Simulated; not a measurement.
# Fe4Sb4Se4, r2SCAN: a self-consistent calculation at fixed positions

Program: an electronic-structure code (development build), plane waves with its own PAW datasets. The cell is a known structure type with other elements put in, then strained and with its atoms displaced. It was generated, and needn't be a real material.

## Input

Lengths are in Å, energies in eV and positions fractional. Keys for the starting density, mixing and convergence are left out.

```yaml
crystal:
  lattice:
    - [6.173431, 0.038654, -0.138067]
    - [0.038076, 6.081933, -0.04239]
    - [2.197693, -0.025302, 5.519151]
  atoms:
    - { symbol: Fe, position: [0.720955, 0.994817, 0.326242] }
    - { symbol: Fe, position: [0.334826, 0.550362, 0.228689] }
    - { symbol: Fe, position: [0.289211, 0.964154, 0.712647] }
    - { symbol: Fe, position: [0.689598, 0.504953, 0.768421] }
    - { symbol: Sb, position: [0.136298, 0.092226, 0.133456] }
    - { symbol: Sb, position: [0.808616, 0.663277, 0.337962] }
    - { symbol: Sb, position: [0.830351, 0.81847, 0.801983] }
    - { symbol: Sb, position: [0.181912, 0.329479, 0.619984] }
    - { symbol: Se, position: [0.663902, 0.18151, 0.683842] }
    - { symbol: Se, position: [0.308208, 0.674063, 0.859195] }
    - { symbol: Se, position: [0.3656, 0.865659, 0.286774] }
    - { symbol: Se, position: [0.606237, 0.358506, 0.175533] }
kpoints:
  mp_grid: { grid: [3, 3, 3], shift: [0.5, 0.5, 0.5] }
magnetization:
  spin_polarized: false
scf:
  occupations: { method: fermi_dirac }
  lower_state_search: "off"
hamiltonian:
  pseudopotentials: { kind: paw }
  xc: r2scan
basis:
  ecutwfc: 500
```

## Result

- Free energy: -65844.6171 eV per cell, -5487.0514 eV per atom (its zero depends on the PAW datasets)
- Energy extrapolated to zero smearing: -65844.5467 eV per cell
- Valence electrons: 188
- k-points at the start of the run: 14
- Spin: not polarised

Electrons near each atom are the smooth valence density's integral over a sphere (radii in Å: Fe 1.40, Sb 1.40, Se 1.40). The spheres may overlap, only waves up to 11 Å⁻¹ are summed, and the values aren't ionic charges.

| Atom | Electrons |
|---|---|
| Fe 1 | 16.47 |
| Fe 2 | 17.04 |
| Fe 3 | 16.56 |
| Fe 4 | 16.73 |
| Sb 5 | 13.34 |
| Sb 6 | 13.52 |
| Sb 7 | 13.37 |
| Sb 8 | 13.17 |
| Se 9 | 15.53 |
| Se 10 | 15.65 |
| Se 11 | 15.85 |
| Se 12 | 15.67 |

Long-wave Fourier components of the smooth valence density, as its integral over the cell times exp(-iG·r), in electrons:

| h k l | d, Å | Re | Im |
|---|---|---|---|
| 0 1 0 | 6.081 | 3.51 | 12.4 |
| 1 0 0 | 5.786 | -27.6 | 0.11 |
| 0 0 1 | 5.566 | -3.42 | -0.72 |
| 1 0 1 | 4.971 | -3.69 | -2.20 |
| 1 1 0 | 4.227 | 18.6 | -5.23 |
| 1 -1 0 | 4.157 | 1.27 | -6.26 |
| 0 1 -1 | 4.134 | -13.5 | 8.01 |
| 0 1 1 | 4.078 | -5.18 | 4.28 |
| 1 1 1 | 3.853 | 31.9 | -10.9 |
| 1 -1 1 | 3.845 | 23.9 | -12.2 |
| 1 0 -1 | 3.454 | 0.74 | -16.4 |
| 0 2 0 | 3.041 | 14.9 | 0.71 |
| 2 0 1 | 3.037 | 18.8 | -16.5 |
| 1 1 -1 | 3.027 | 14.8 | -1.35 |

This state isn't known to be the ground state.
